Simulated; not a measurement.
# CeN, PBE +U with spin-orbit coupling: a self-consistent calculation at fixed positions

Program: an electronic-structure code (development build), plane waves with its own PAW datasets. The cell is a known structure type with other elements put in, at an estimated volume. It was generated, and needn't be a real material.

## Input

Lengths are in Å, energies in eV and positions fractional. Keys for the starting density, mixing and convergence are left out.

```yaml
crystal:
  lattice:
    - [0.0, 2.4906231, 2.4906231]
    - [2.4906231, 0.0, 2.4906231]
    - [2.4906231, 2.4906231, 0.0]
  atoms:
    - { symbol: Ce, position: [0.0, 0.0, 0.0] }
    - { symbol: "N", position: [0.5, 0.5, 0.5] }
kpoints:
  mp_grid: { grid: [6, 6, 6], shift: [0.0, 0.0, 0.0] }
magnetization:
  noncollinear: true
  spin_orbit: true
scf:
  occupations: { method: fermi_dirac, width: 0.0238 }
hamiltonian:
  pseudopotentials: { kind: paw_fr }
  xc: pbe
  hubbard:
    projectors: all-electron-ortho-atomic
    sites: [{ species: Ce, l: f, u_eff: 5.25 }]
basis:
  ecutwfc: 420
```

## Result

- Free energy: -6966.3943 eV per cell, -3483.1971 eV per atom (its zero depends on the PAW datasets)
- Energy extrapolated to zero smearing: -6966.3931 eV per cell
- Valence electrons: 17
- k-points at the start of the run: 16
- Spin: spinor wavefunctions, with every site's spin moment under 0.01 μB

Electrons near each atom are the smooth valence density's integral over a sphere (radii in Å: Ce 1.40, N 1.02). The spheres may overlap, only waves up to 11 Å⁻¹ are summed, and the values aren't ionic charges.

| Atom | Electrons |
|---|---|
| Ce 1 | 9.42 |
| N 2 | 4.85 |

Eigenvalues of the Hubbard occupation matrices (spin and orbital together):

- Ce 1 4f: 0.02 0.02 0.02 0.02 0.02 0.02 0.05 0.05 0.07 0.07 0.07 0.07 0.07 0.07

Long-wave Fourier components of the smooth valence density, as its integral over the cell times exp(-iG·r), in electrons:

| h k l | d, Å | Re | Im |
|---|---|---|---|
| 0 0 1 | 2.876 | 0.78 | 0.00 |
| 0 1 0 | 2.876 | 0.78 | 0.00 |
| 1 0 0 | 2.876 | 0.78 | 0.00 |
| 1 1 1 | 2.876 | 0.78 | 0.00 |
| 0 1 1 | 2.491 | 5.89 | 0.00 |
| 1 0 1 | 2.491 | 5.89 | 0.00 |
| 1 1 0 | 2.491 | 5.89 | 0.00 |
| 1 1 2 | 1.761 | 2.10 | 0.00 |
| 1 -1 0 | 1.761 | 2.10 | 0.00 |
| 1 2 1 | 1.761 | 2.10 | 0.00 |
| 2 1 1 | 1.761 | 2.10 | 0.00 |
| 0 1 -1 | 1.761 | 2.10 | 0.00 |
| 1 0 -1 | 1.761 | 2.10 | 0.00 |
| 0 2 1 | 1.502 | -1.25 | 0.00 |

A later search on this cell and these settings reached a lower state, so the state above isn't the ground state. An open f shell has many self-consistent states, and a run often ends in a higher one.
